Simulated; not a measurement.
# Ir7RhSr4, r2SCAN: a self-consistent calculation at fixed positions

Program: an electronic-structure code (development build), plane waves with its own PAW datasets. The cell is a crystal's, with a point defect. It was generated, and needn't be a real material.

## Input

Lengths are in Å, energies in eV and positions fractional. Keys for the starting density, mixing and convergence are left out.

```yaml
crystal:
  lattice:
    - [-3.855317, 0.001074, 3.831833]
    - [3.858558, -0.002059, 3.835075]
    - [-0.003133, 7.68231, -0.000985]
  atoms:
    - { symbol: Ir, position: [0.010277, 0.231412, 0.641422] }
    - { symbol: Ir, position: [0.508495, 0.707639, 0.148049] }
    - { symbol: Rh, position: [0.284204, 0.473897, 0.875048] }
    - { symbol: Ir, position: [0.742807, 0.988393, 0.384807] }
    - { symbol: Ir, position: [0.259615, 0.05538, 0.37606] }
    - { symbol: Ir, position: [0.769785, 0.493126, 0.882771] }
    - { symbol: Ir, position: [0.034239, 0.753278, 0.638516] }
    - { symbol: Ir, position: [0.545011, 0.224311, 0.135789] }
    - { symbol: Sr, position: [0.975541, 0.00693, 0.97118] }
    - { symbol: Sr, position: [0.513819, 0.488683, 0.52519] }
    - { symbol: Sr, position: [0.998582, 0.486516, 0.263673] }
    - { symbol: Sr, position: [0.484851, 0.993718, 0.76882] }
kpoints:
  mp_grid: { grid: [4, 4, 3], shift: [0.0, 0.5, 0.5] }
magnetization:
  spin_polarized: false
scf:
  occupations: { method: fermi_dirac, width: 0.0471 }
  lower_state_search: "off"
hamiltonian:
  pseudopotentials: { kind: paw }
  xc: r2scan
basis:
  ecutwfc: 500
```

## Result

- Free energy: -104279.0801 eV per cell, -8689.9233 eV per atom (its zero depends on the PAW datasets)
- Energy extrapolated to zero smearing: -104279.0415 eV per cell
- Valence electrons: 176
- k-points at the start of the run: 24
- Spin: not polarised

Electrons near each atom are the smooth valence density's integral over a sphere (radii in Å: Ir 1.40, Rh 1.40, Sr 1.40). The spheres may overlap, only waves up to 11 Å⁻¹ are summed, and the values aren't ionic charges.

| Atom | Electrons |
|---|---|
| Ir 1 | 16.14 |
| Ir 2 | 15.99 |
| Rh 3 | 16.39 |
| Ir 4 | 16.05 |
| Ir 5 | 16.05 |
| Ir 6 | 16.08 |
| Ir 7 | 16.04 |
| Ir 8 | 16.14 |
| Sr 9 | 8.31 |
| Sr 10 | 8.26 |
| Sr 11 | 8.24 |
| Sr 12 | 8.27 |

Long-wave Fourier components of the smooth valence density, as its integral over the cell times exp(-iG·r), in electrons:

| h k l | d, Å | Re | Im |
|---|---|---|---|
| 0 0 1 | 7.682 | -0.14 | 3.01 |
| 0 1 0 | 5.440 | -0.50 | -8.29 |
| 1 0 0 | 5.436 | -2.65 | 1.86 |
| 0 1 -1 | 4.441 | -24.4 | 19.3 |
| 0 1 1 | 4.438 | -26.0 | -20.2 |
| 1 0 1 | 4.438 | -14.2 | 32.3 |
| 1 0 -1 | 4.436 | -27.5 | -21.6 |
| 1 -1 0 | 3.857 | 4.77 | 1.24 |
| 0 0 2 | 3.841 | -7.27 | 4.13 |
| 1 1 0 | 3.833 | 0.98 | 0.56 |
| 1 -1 1 | 3.448 | -0.99 | 2.47 |
| 1 -1 -1 | 3.446 | -2.93 | -1.39 |
| 1 1 -1 | 3.430 | 4.64 | -4.77 |
| 1 1 1 | 3.430 | 3.31 | 5.74 |

This state isn't known to be the ground state.
